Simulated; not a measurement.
# Na2Pb6, PBE: a self-consistent calculation at fixed positions

Program: an electronic-structure code (development build), plane waves with its own PAW datasets. The cell is a slab in vacuum. It was generated, and needn't be a real material.

## Input

Lengths are in Å, energies in eV and positions fractional. Keys for the starting density, mixing and convergence are left out.

```yaml
crystal:
  lattice:
    - [4.744646, 0.0, 0.0]
    - [-0.05324, -4.769732, 0.0]
    - [0.0, 0.0, 18.889849]
  atoms:
    - { symbol: Na, position: [0.985385, 0.983025, 0.059769] }
    - { symbol: Na, position: [0.059603, 0.033315, 0.306505] }
    - { symbol: Pb, position: [0.512113, 0.040646, 0.172884] }
    - { symbol: Pb, position: [0.539468, 0.028476, 0.43108] }
    - { symbol: Pb, position: [0.021723, 0.551873, 0.179725] }
    - { symbol: Pb, position: [0.056127, 0.54753, 0.426886] }
    - { symbol: Pb, position: [0.479364, 0.482359, 0.06631] }
    - { symbol: Pb, position: [0.522862, 0.528051, 0.306517] }
kpoints:
  mp_grid: { grid: [4, 4, 1], shift: [0.5, 0.5, 0.0] }
magnetization:
  spin_polarized: false
scf:
  occupations: { method: fermi_dirac }
  lower_state_search: "off"
hamiltonian:
  pseudopotentials: { kind: paw }
  xc: pbe
basis:
  ecutwfc: 420
```

## Result

- Free energy: -74410.5951 eV per cell, -9301.3244 eV per atom (its zero depends on the PAW datasets)
- Energy extrapolated to zero smearing: -74410.5286 eV per cell
- Valence electrons: 102
- k-points at the start of the run: 8
- Spin: not polarised

Electrons near each atom are the smooth valence density's integral over a sphere (radii in Å: Na 1.40, Pb 1.40). The spheres may overlap, only waves up to 11 Å⁻¹ are summed, and the values aren't ionic charges.

| Atom | Electrons |
|---|---|
| Na 1 | 8.29 |
| Na 2 | 8.33 |
| Pb 3 | 12.09 |
| Pb 4 | 11.97 |
| Pb 5 | 12.06 |
| Pb 6 | 11.99 |
| Pb 7 | 12.08 |
| Pb 8 | 12.05 |

Long-wave Fourier components of the smooth valence density, as the integral over the cell of the density times exp(-iG·r), in electrons:

| h k l | d, Å | Re | Im |
|---|---|---|---|
| 0 0 1 | 18.890 | 0.43 | -66.5 |
| 0 0 2 | 9.445 | -0.70 | -2.01 |
| 0 0 3 | 6.297 | -4.00 | -27.8 |
| 0 1 0 | 4.770 | -5.32 | 1.86 |
| 1 0 0 | 4.744 | -6.58 | -3.66 |
| 0 0 4 | 4.723 | -8.15 | 4.41 |
| 0 1 1 | 4.625 | -0.14 | 2.86 |
| 0 1 -1 | 4.625 | -2.80 | -5.34 |
| 1 0 1 | 4.601 | -4.03 | 4.67 |
| 1 0 -1 | 4.601 | 1.19 | -3.57 |
| 0 1 2 | 4.258 | 0.69 | -0.43 |
| 0 1 -2 | 4.258 | 2.65 | -0.11 |
| 1 0 2 | 4.239 | 0.53 | 1.51 |
| 1 0 -2 | 4.239 | -1.13 | -0.39 |

This state isn't known to be the ground state.
